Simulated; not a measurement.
# SiCs2F6SbSn2O6Dy, PBE: a self-consistent calculation at fixed positions

Program: an electronic-structure code (development build), plane waves with its own PAW datasets. The cell is a stack of two films. It was generated, and needn't be a real material.

## Input

Lengths are in Å, energies in eV and positions fractional. Keys for the starting density, mixing and convergence are left out.

```yaml
crystal:
  lattice:
    - [5.845685, -0.121072, -0.100138]
    - [3.027694, -5.44602, 0.075007]
    - [-0.170744, -0.246258, 10.403868]
  atoms:
    - { symbol: Si, position: [0.784019, 0.532375, 0.275638] }
    - { symbol: Cs, position: [0.134871, 0.849572, 0.413998] }
    - { symbol: Cs, position: [0.459885, 0.1902, 0.139747] }
    - { symbol: F, position: [0.085575, 0.382973, 0.389565] }
    - { symbol: F, position: [0.654225, 0.800589, 0.394038] }
    - { symbol: F, position: [0.507854, 0.664696, 0.157684] }
    - { symbol: F, position: [0.933562, 0.245472, 0.156091] }
    - { symbol: F, position: [0.929705, 0.66024, 0.158562] }
    - { symbol: F, position: [0.653518, 0.382732, 0.397257] }
    - { symbol: Sb, position: [0.719069, 0.477029, 0.945441] }
    - { symbol: Sn, position: [0.721023, 0.480941, 0.634016] }
    - { symbol: Sn, position: [0.388416, 0.148159, 0.841137] }
    - { symbol: O, position: [0.873874, 0.646499, 0.851811] }
    - { symbol: O, position: [0.696192, 0.994399, 0.638931] }
    - { symbol: O, position: [0.231232, 0.988554, 0.633119] }
    - { symbol: O, position: [0.406719, 0.642575, 0.847926] }
    - { symbol: O, position: [0.22779, 0.465525, 0.633541] }
    - { symbol: O, position: [0.886339, 0.160934, 0.849894] }
    - { symbol: Dy, position: [0.051669, 0.819678, 0.74411] }
kpoints:
  mp_grid: { grid: [4, 4, 2], shift: [0.0, 0.5, 0.5] }
magnetization:
  spin_polarized: false
scf:
  occupations: { method: fermi_dirac }
  lower_state_search: "off"
hamiltonian:
  pseudopotentials: { kind: paw }
  xc: pbe
basis:
  ecutwfc: 420
```

## Result

- Free energy: -49369.3369 eV per cell, -2598.3862 eV per atom (its zero depends on the PAW datasets)
- Energy extrapolated to zero smearing: -49369.0210 eV per cell
- Valence electrons: 163
- k-points at the start of the run: 16
- Spin: not polarised

Electrons near each atom are the smooth valence density's integral over a sphere (radii in Å: Si 1.40, Cs 1.40, F 0.96, Sb 1.40, Sn 1.40, O 0.95, Dy 1.40). The spheres may overlap, only waves up to 11 Å⁻¹ are summed, and the values aren't ionic charges.

| Atom | Electrons |
|---|---|
| Si 1 | 4.29 |
| Cs 2 | 6.75 |
| Cs 3 | 6.73 |
| F 4 | 6.66 |
| F 5 | 6.66 |
| F 6 | 6.72 |
| F 7 | 6.68 |
| F 8 | 6.69 |
| F 9 | 6.67 |
| Sb 10 | 13.73 |
| Sn 11 | 11.79 |
| Sn 12 | 11.86 |
| O 13 | 5.68 |
| O 14 | 5.45 |
| O 15 | 5.47 |
| O 16 | 5.80 |
| O 17 | 5.41 |
| O 18 | 5.65 |
| Dy 19 | 18.43 |

Long-wave Fourier components of the smooth valence density, as its integral over the cell times exp(-iG·r), in electrons:

| h k l | d, Å | Re | Im |
|---|---|---|---|
| 0 0 1 | 10.391 | 2.28 | 28.4 |
| 0 1 0 | 5.378 | -18.2 | 8.27 |
| 1 1 0 | 5.223 | 5.64 | -14.3 |
| 0 0 2 | 5.195 | -23.8 | 5.95 |
| 1 0 0 | 5.045 | 8.21 | 18.0 |
| 0 1 1 | 4.872 | -12.9 | 4.13 |
| 0 1 -1 | 4.685 | 2.30 | -16.3 |
| 1 1 -1 | 4.682 | 9.94 | -17.5 |
| 1 1 1 | 4.652 | -13.0 | 6.68 |
| 1 0 -1 | 4.635 | -13.1 | -0.23 |
| 1 0 1 | 4.447 | 2.28 | 12.9 |
| 0 1 2 | 3.829 | -9.51 | -14.2 |
| 1 0 -2 | 3.719 | -12.2 | 13.3 |
| 1 1 -2 | 3.698 | -6.09 | -12.2 |

This state isn't known to be the ground state.
